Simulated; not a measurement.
# O3Tm, r2SCAN: a self-consistent calculation at fixed positions

Program: an electronic-structure code (development build), plane waves with its own PAW datasets. The cell is a known structure type with other elements put in, then strained and with its atoms displaced. It was generated, and needn't be a real material.

## Input

Lengths are in Å, energies in eV and positions fractional. Keys for the starting density, mixing and convergence are left out.

```yaml
crystal:
  lattice:
    - [3.538838, -0.014171, -0.012133]
    - [-0.014171, 3.572382, -0.008314]
    - [-0.012133, -0.008314, 3.578316]
  atoms:
    - { symbol: O, position: [0.938392, 0.510535, 0.54644] }
    - { symbol: O, position: [0.438635, 0.992332, 0.445097] }
    - { symbol: O, position: [0.504912, 0.446117, 0.973698] }
    - { symbol: Tm, position: [0.016745, 0.909592, 0.985706] }
kpoints:
  mp_grid: { grid: [5, 5, 5], shift: [0.0, 0.0, 0.0] }
magnetization:
  spin_polarized: false
scf:
  occupations: { method: fermi_dirac, width: 0.0911 }
  lower_state_search: standard
hamiltonian:
  pseudopotentials: { kind: paw }
  xc: r2scan
basis:
  ecutwfc: 500
```

## Result

- Free energy: -14624.1779 eV per cell, -3656.0445 eV per atom (its zero depends on the PAW datasets)
- Energy extrapolated to zero smearing: -14624.0400 eV per cell
- Valence electrons: 41
- k-points at the start of the run: 63
- Spin: not polarised

Electrons near each atom are the smooth valence density's integral over a sphere (radii in Å: O 0.95, Tm 1.40). The spheres may overlap, only waves up to 11 Å⁻¹ are summed, and the values aren't ionic charges.

| Atom | Electrons |
|---|---|
| O 1 | 5.44 |
| O 2 | 5.43 |
| O 3 | 5.40 |
| Tm 4 | 20.84 |

Long-wave Fourier components of the smooth valence density, as its integral over the cell times exp(-iG·r), in electrons:

| h k l | d, Å | Re | Im |
|---|---|---|---|
| 0 0 1 | 3.578 | 12.6 | 2.08 |
| 0 1 0 | 3.572 | 9.89 | 8.18 |
| 1 0 0 | 3.539 | 12.1 | -1.66 |
| 0 1 -1 | 2.534 | 8.71 | 7.82 |
| 1 0 -1 | 2.525 | 10.8 | -4.26 |
| 1 -1 0 | 2.524 | 7.43 | -13.1 |
| 0 1 1 | 2.522 | 7.76 | 3.88 |
| 1 0 1 | 2.507 | 9.22 | 1.50 |
| 1 1 0 | 2.504 | 8.97 | 4.56 |
| 1 -1 -1 | 2.064 | 16.6 | -7.70 |
| 1 -1 1 | 2.061 | 18.3 | -4.75 |
| 1 1 -1 | 2.059 | 19.8 | 6.83 |
| 1 1 1 | 2.044 | 17.8 | 9.72 |
| 0 0 2 | 1.789 | 16.4 | 2.85 |

This state isn't known to be the ground state.
